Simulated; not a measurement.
# I4Au4Sn4, PBE: a self-consistent calculation at fixed positions

Program: an electronic-structure code (development build), plane waves with its own PAW datasets. The cell is a known structure type with other elements put in, then strained and with its atoms displaced. It was generated, and needn't be a real material.

## Input

Lengths are in Å, energies in eV and positions fractional. Keys for the starting density, mixing and convergence are left out.

```yaml
crystal:
  lattice:
    - [7.656479, -0.153951, 0.022055]
    - [-0.147374, 7.274214, -0.016602]
    - [-3.6017, 0.056749, 6.928719]
  atoms:
    - { symbol: I, position: [0.327126, 0.363078, 0.586962] }
    - { symbol: I, position: [0.621477, 0.921861, 0.886666] }
    - { symbol: I, position: [0.685558, 0.645287, 0.413885] }
    - { symbol: I, position: [0.350892, 0.146179, 0.10979] }
    - { symbol: Au, position: [0.839679, 0.365625, 0.131021] }
    - { symbol: Au, position: [0.213563, 0.848849, 0.453366] }
    - { symbol: Au, position: [0.15225, 0.633932, 0.891063] }
    - { symbol: Au, position: [0.807796, 0.141862, 0.56901] }
    - { symbol: Sn, position: [0.063037, 0.164774, 0.376951] }
    - { symbol: Sn, position: [0.971334, 0.725059, 0.069741] }
    - { symbol: Sn, position: [0.944342, 0.783799, 0.622711] }
    - { symbol: Sn, position: [0.024194, 0.339637, 0.921987] }
kpoints:
  mp_grid: { grid: [3, 3, 3], shift: [0.5, 0.5, 0.0] }
magnetization:
  spin_polarized: false
scf:
  occupations: { method: fermi_dirac }
  lower_state_search: "off"
hamiltonian:
  pseudopotentials: { kind: paw }
  xc: pbe
basis:
  ecutwfc: 420
```

## Result

- Free energy: -106738.2214 eV per cell, -8894.8518 eV per atom (its zero depends on the PAW datasets)
- Energy extrapolated to zero smearing: -106738.1388 eV per cell
- Valence electrons: 200
- k-points at the start of the run: 14
- Spin: not polarised

Electrons near each atom are the smooth valence density's integral over a sphere (radii in Å: I 1.40, Au 1.40, Sn 1.40). The spheres may overlap, only waves up to 11 Å⁻¹ are summed, and the values aren't ionic charges.

| Atom | Electrons |
|---|---|
| I 1 | 15.25 |
| I 2 | 15.05 |
| I 3 | 15.50 |
| I 4 | 15.10 |
| Au 5 | 17.93 |
| Au 6 | 17.80 |
| Au 7 | 18.29 |
| Au 8 | 17.73 |
| Sn 9 | 12.61 |
| Sn 10 | 12.29 |
| Sn 11 | 13.06 |
| Sn 12 | 12.47 |

Long-wave Fourier components of the smooth valence density, as its integral over the cell times exp(-iG·r), in electrons:

| h k l | d, Å | Re | Im |
|---|---|---|---|
| 0 1 0 | 7.270 | 1.89 | -0.71 |
| 0 0 1 | 6.939 | -5.43 | 1.45 |
| 1 0 0 | 6.800 | 43.2 | -1.61 |
| 1 0 -1 | 6.600 | 2.74 | -0.40 |
| 1 -1 0 | 5.063 | -12.7 | -3.15 |
| 0 1 -1 | 5.031 | -2.51 | -3.78 |
| 0 1 1 | 5.008 | -27.6 | -2.80 |
| 1 -1 -1 | 4.968 | -12.0 | 7.82 |
| 1 1 0 | 4.875 | -12.0 | 5.43 |
| 1 1 -1 | 4.809 | 4.59 | 8.71 |
| 1 0 1 | 4.022 | 7.32 | -0.90 |
| 1 0 -2 | 3.898 | -1.61 | -4.15 |
| 2 0 -1 | 3.824 | 19.4 | -9.34 |
| 0 2 0 | 3.635 | -37.5 | -0.47 |

This state isn't known to be the ground state.
